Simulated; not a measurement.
# YAu3, r2SCAN: a self-consistent calculation at fixed positions

Program: an electronic-structure code (development build), plane waves with its own PAW datasets. The cell is a known structure type with other elements put in, at an estimated volume. It was generated, and needn't be a real material.

## Input

Lengths are in Å, energies in eV and positions fractional. Keys for the starting density, mixing and convergence are left out.

```yaml
crystal:
  lattice:
    - [4.223305, 0.0, 0.0]
    - [0.0, 4.223305, 0.0]
    - [0.0, 0.0, 4.223305]
  atoms:
    - { symbol: "Y", position: [0.0, 0.0, 0.0] }
    - { symbol: Au, position: [0.0, 0.5, 0.5] }
    - { symbol: Au, position: [0.5, 0.0, 0.5] }
    - { symbol: Au, position: [0.5, 0.5, 0.0] }
kpoints:
  mp_grid: { grid: [4, 4, 4], shift: [0.0, 0.0, 0.0] }
magnetization:
  spin_polarized: false
scf:
  occupations: { method: fermi_dirac }
  lower_state_search: "off"
hamiltonian:
  pseudopotentials: { kind: paw }
  xc: r2scan
basis:
  ecutwfc: 500
```

## Result

- Free energy: -43352.6022 eV per cell, -10838.1505 eV per atom (its zero depends on the PAW datasets)
- Energy extrapolated to zero smearing: -43352.5794 eV per cell
- Valence electrons: 68
- k-points at the start of the run: 10
- Spin: not polarised

Electrons near each atom are the smooth valence density's integral over a sphere (radii in Å: Y 1.40, Au 1.40). The spheres may overlap, only waves up to 11 Å⁻¹ are summed, and the values aren't ionic charges.

| Atom | Electrons |
|---|---|
| Y 1 | 8.89 |
| Au 2 | 17.96 |
| Au 3 | 17.96 |
| Au 4 | 17.96 |

Long-wave Fourier components of the smooth valence density, as the integral over the cell of the density times exp(-iG·r), in electrons:

| h k l | d, Å | Re | Im |
|---|---|---|---|
| 0 0 1 | 4.223 | -7.63 | 0.00 |
| 0 1 0 | 4.223 | -7.63 | 0.00 |
| 1 0 0 | 4.223 | -7.63 | 0.00 |
| 0 1 1 | 2.986 | -6.51 | 0.00 |
| 0 1 -1 | 2.986 | -6.51 | 0.00 |
| 1 0 1 | 2.986 | -6.51 | 0.00 |
| 1 0 -1 | 2.986 | -6.51 | 0.00 |
| 1 1 0 | 2.986 | -6.51 | 0.00 |
| 1 -1 0 | 2.986 | -6.51 | 0.00 |
| 1 1 1 | 2.438 | 32.2 | 0.00 |
| 1 1 -1 | 2.438 | 32.2 | 0.00 |
| 1 -1 1 | 2.438 | 32.2 | 0.00 |
| 1 -1 -1 | 2.438 | 32.2 | 0.00 |
| 0 0 2 | 2.112 | 26.2 | 0.00 |

This state isn't known to be the ground state.
